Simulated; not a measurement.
# In4O6, PBE: a self-consistent calculation at fixed positions

Program: an electronic-structure code (development build), plane waves with its own PAW datasets. The cell is strained, with displaced atoms. It was generated, and needn't be a real material.

## Input

Lengths are in Å, energies in eV and positions fractional. Keys for the starting density, mixing and convergence are left out.

```yaml
crystal:
  lattice:
    - [2.707293, 4.6099, 0.015672]
    - [-2.821727, 4.675968, 0.044577]
    - [0.012666, -3.064628, 4.732172]
  atoms:
    - { symbol: In, position: [0.343876, 0.359094, 0.075761] }
    - { symbol: In, position: [0.140217, 0.156149, 0.423361] }
    - { symbol: In, position: [0.63722, 0.64766, 0.918536] }
    - { symbol: In, position: [0.853869, 0.84983, 0.561159] }
    - { symbol: O, position: [0.53066, 0.965214, 0.753879] }
    - { symbol: O, position: [0.255881, 0.545067, 0.759558] }
    - { symbol: O, position: [0.945684, 0.248288, 0.759181] }
    - { symbol: O, position: [0.462063, 0.049285, 0.256794] }
    - { symbol: O, position: [0.748102, 0.466453, 0.274194] }
    - { symbol: O, position: [0.000435, 0.758524, 0.232322] }
kpoints:
  mp_grid: { grid: [4, 4, 4], shift: [0.0, 0.5, 0.0] }
magnetization:
  spin_polarized: false
scf:
  occupations: { method: fermi_dirac, width: 0.0589 }
  lower_state_search: "off"
hamiltonian:
  pseudopotentials: { kind: paw }
  xc: pbe
total_charge: 1
basis:
  ecutwfc: 420
```

## Result

- Free energy: -25804.9626 eV per cell, -2580.4963 eV per atom (its zero depends on the PAW datasets)
- Energy extrapolated to zero smearing: -25804.9031 eV per cell
- Valence electrons: 87
- k-points at the start of the run: 32
- Spin: not polarised

Electrons near each atom are the smooth valence density's integral over a sphere (radii in Å: In 1.40, O 0.95). The spheres may overlap, only waves up to 11 Å⁻¹ are summed, and the values aren't ionic charges.

| Atom | Electrons |
|---|---|
| In 1 | 11.62 |
| In 2 | 11.62 |
| In 3 | 11.80 |
| In 4 | 11.72 |
| O 5 | 5.66 |
| O 6 | 5.67 |
| O 7 | 5.64 |
| O 8 | 5.70 |
| O 9 | 5.67 |
| O 10 | 5.68 |

Long-wave Fourier components of the smooth valence density, as its integral over the cell times exp(-iG·r), in electrons:

| h k l | d, Å | Re | Im |
|---|---|---|---|
| 0 0 1 | 4.752 | -0.20 | -0.47 |
| 0 1 0 | 4.571 | -0.57 | -0.07 |
| 1 0 0 | 4.460 | 0.02 | 1.08 |
| 1 1 -1 | 4.397 | -0.84 | -1.55 |
| 0 1 -1 | 3.953 | -10.9 | 1.01 |
| 1 0 -1 | 3.928 | -12.4 | -0.45 |
| 1 1 0 | 3.913 | -15.2 | 0.23 |
| 0 1 1 | 2.883 | -21.2 | 0.16 |
| 1 0 1 | 2.837 | -19.7 | -3.04 |
| 1 1 -2 | 2.809 | -23.9 | 0.79 |
| 1 -1 0 | 2.764 | 17.3 | 0.84 |
| 1 2 -1 | 2.728 | 15.2 | -1.27 |
| 2 1 -1 | 2.673 | 15.7 | -1.63 |
| 1 1 1 | 2.443 | 1.71 | 2.53 |

This state isn't known to be the ground state.
